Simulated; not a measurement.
# S4Cs2Pt3, Hartree-Fock: a self-consistent calculation at fixed positions

Program: an electronic-structure code (development build), plane waves with its own PAW datasets. The cell is a known structure type with other elements put in, at an estimated volume. It was generated, and needn't be a real material.

## Input

Lengths are in Å, energies in eV and positions fractional. Keys for the starting density, mixing and convergence are left out.

```yaml
crystal:
  lattice:
    - [3.17426, 0.0, 5.371662]
    - [3.175525, -7.094957, 0.0]
    - [3.17679, 0.0, -5.371662]
  atoms:
    - { symbol: S, position: [0.557, 0.214, 0.22] }
    - { symbol: S, position: [0.229, 0.214, 0.566] }
    - { symbol: S, position: [0.443, 0.786, 0.78] }
    - { symbol: S, position: [0.771, 0.786, 0.434] }
    - { symbol: Cs, position: [0.163, 0.674, 0.163] }
    - { symbol: Cs, position: [0.837, 0.326, 0.837] }
    - { symbol: Pt, position: [0.5, 0.0, 0.5] }
    - { symbol: Pt, position: [0.0, 0.0, 0.5] }
    - { symbol: Pt, position: [0.5, 0.0, 0.0] }
kpoints:
  mp_grid: { grid: [2, 2, 2], shift: [0, 0, 0] }
magnetization:
  spin_polarized: false
scf:
  occupations: { method: methfessel_paxton, width: 0.1015 }
hamiltonian:
  pseudopotentials: { kind: paw }
  xc: hf
basis:
  ecutwfc: 420
```

## Result

The hybrid ran on the mesh above. Its free energy and density were then corrected to a 4×3×4 mesh, by adding the change that a PBE run showed between the two meshes.

- Free energy: -51945.9244 eV per cell, -5771.7694 eV per atom (its zero depends on the PAW datasets)
- Valence electrons: 96
- k-points at the start of the run: 6
- Spin: not polarised

Electrons near each atom are the smooth valence density's integral over a sphere (radii in Å: S 1.32, Cs 1.40, Pt 1.40). The spheres may overlap, only waves up to 11 Å⁻¹ are summed, and the values aren't ionic charges.

| Atom | Electrons |
|---|---|
| S 1 | 5.60 |
| S 2 | 5.60 |
| S 3 | 5.60 |
| S 4 | 5.60 |
| Cs 5 | 6.67 |
| Cs 6 | 6.67 |
| Pt 7 | 17.20 |
| Pt 8 | 17.13 |
| Pt 9 | 17.24 |

Long-wave Fourier components of the smooth valence density, as the integral over the cell of the density times exp(-iG·r), in electrons:

| h k l | d, Å | Re | Im |
|---|---|---|---|
| 0 1 0 | 7.095 | 47.1 | 0.00 |
| 1 0 -1 | 5.372 | -13.0 | 0.00 |
| 0 0 1 | 5.102 | -15.5 | 0.00 |
| 0 1 1 | 5.102 | -15.5 | 0.00 |
| 1 0 0 | 5.101 | -16.2 | 0.00 |
| 1 1 0 | 5.101 | -16.2 | 0.00 |
| 1 1 -1 | 4.283 | -20.2 | 0.00 |
| 1 -1 -1 | 4.283 | -20.2 | 0.00 |
| 0 1 -1 | 3.577 | -17.6 | 0.00 |
| 0 2 1 | 3.577 | -17.6 | 0.00 |
| 1 2 0 | 3.577 | -17.4 | 0.00 |
| 1 -1 0 | 3.577 | -17.4 | 0.00 |
| 0 2 0 | 3.547 | 20.6 | 0.00 |
| 1 1 1 | 3.175 | 6.61 | 0.00 |

This state isn't known to be the ground state.
